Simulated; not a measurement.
# Mn4Ge4Y4, r2SCAN +U: a self-consistent calculation at fixed positions

Program: an electronic-structure code (development build), plane waves with its own PAW datasets. The cell matches entry 1533963 of the Crystallography Open Database, at 1.038 times its volume per atom.

## Input

Lengths are in Å, energies in eV and positions fractional. Keys for the starting density, mixing and convergence are left out.

```yaml
crystal:
  lattice:
    - [7.130853, 0.0, 0.0]
    - [0.0, 4.15823, 0.0]
    - [0.0, 0.0, 8.271911]
  atoms:
    - { symbol: Mn, position: [0.151, 0.25, 0.053] }
    - { symbol: Mn, position: [0.349, 0.75, 0.553] }
    - { symbol: Mn, position: [0.651, 0.25, 0.447] }
    - { symbol: Mn, position: [0.849, 0.75, 0.947] }
    - { symbol: Ge, position: [0.271, 0.25, 0.369] }
    - { symbol: Ge, position: [0.229, 0.75, 0.869] }
    - { symbol: Ge, position: [0.771, 0.25, 0.131] }
    - { symbol: Ge, position: [0.729, 0.75, 0.631] }
    - { symbol: "Y", position: [0.024, 0.25, 0.683] }
    - { symbol: "Y", position: [0.476, 0.75, 0.183] }
    - { symbol: "Y", position: [0.524, 0.25, 0.817] }
    - { symbol: "Y", position: [0.976, 0.75, 0.317] }
kpoints:
  mp_grid: { grid: [3, 4, 2], shift: [0.5, 0.0, 0.5] }
magnetization:
  spin_polarized: false
scf:
  occupations: { method: gaussian, width: 0.0482 }
  lower_state_search: "off"
hamiltonian:
  pseudopotentials: { kind: paw }
  xc: r2scan
  hubbard:
    projectors: all-electron-ortho-atomic
    sites: [{ species: Mn, l: d, u_eff: 5.63 }]
basis:
  ecutwfc: 500
```

## Result

- Free energy: -48252.7135 eV per cell, -4021.0595 eV per atom (its zero depends on the PAW datasets)
- Energy extrapolated to zero smearing: -48252.7135 eV per cell
- Valence electrons: 160
- k-points at the start of the run: 6
- Spin: not polarised

Electrons near each atom are the smooth valence density's integral over a sphere (radii in Å: Mn 1.40, Ge 1.40, Y 1.40). The spheres may overlap, only waves up to 11 Å⁻¹ are summed, and the values aren't ionic charges.

| Atom | Electrons |
|---|---|
| Mn 1 | 14.25 |
| Mn 2 | 14.25 |
| Mn 3 | 14.25 |
| Mn 4 | 14.25 |
| Ge 5 | 13.16 |
| Ge 6 | 13.16 |
| Ge 7 | 13.16 |
| Ge 8 | 13.16 |
| Y 9 | 8.85 |
| Y 10 | 8.85 |
| Y 11 | 8.85 |
| Y 12 | 8.85 |

Eigenvalues of the Hubbard occupation matrices (for one spin):

- Mn 1 3d: 0.04 0.05 0.90 0.93 0.95
- Mn 2 3d: 0.04 0.05 0.90 0.93 0.95
- Mn 3 3d: 0.04 0.05 0.90 0.93 0.95
- Mn 4 3d: 0.04 0.05 0.90 0.93 0.95

Long-wave Fourier components of the smooth valence density, as the integral over the cell of the density times exp(-iG·r), in electrons:

| h k l | d, Å | Re | Im |
|---|---|---|---|
| 1 0 1 | 5.401 | 19.9 | 0.00 |
| 1 0 -1 | 5.401 | 19.9 | 0.00 |
| 0 0 2 | 4.136 | 16.0 | 0.00 |
| 0 1 1 | 3.715 | -23.8 | 0.00 |
| 0 1 -1 | 3.715 | 23.8 | 0.00 |
| 1 0 2 | 3.578 | 16.5 | 0.00 |
| 1 0 -2 | 3.578 | -16.5 | 0.00 |
| 2 0 0 | 3.565 | -32.2 | 0.00 |
| 1 1 1 | 3.295 | -4.74 | 0.00 |
| 1 1 -1 | 3.295 | -4.74 | 0.00 |
| 1 -1 1 | 3.295 | 4.74 | 0.00 |
| 1 -1 -1 | 3.295 | 4.74 | 0.00 |
| 2 0 1 | 3.274 | 0.49 | 0.00 |
| 2 0 -1 | 3.274 | -0.49 | 0.00 |

This state isn't known to be the ground state. Spin polarisation was switched off, and a magnetic state may lie much lower.
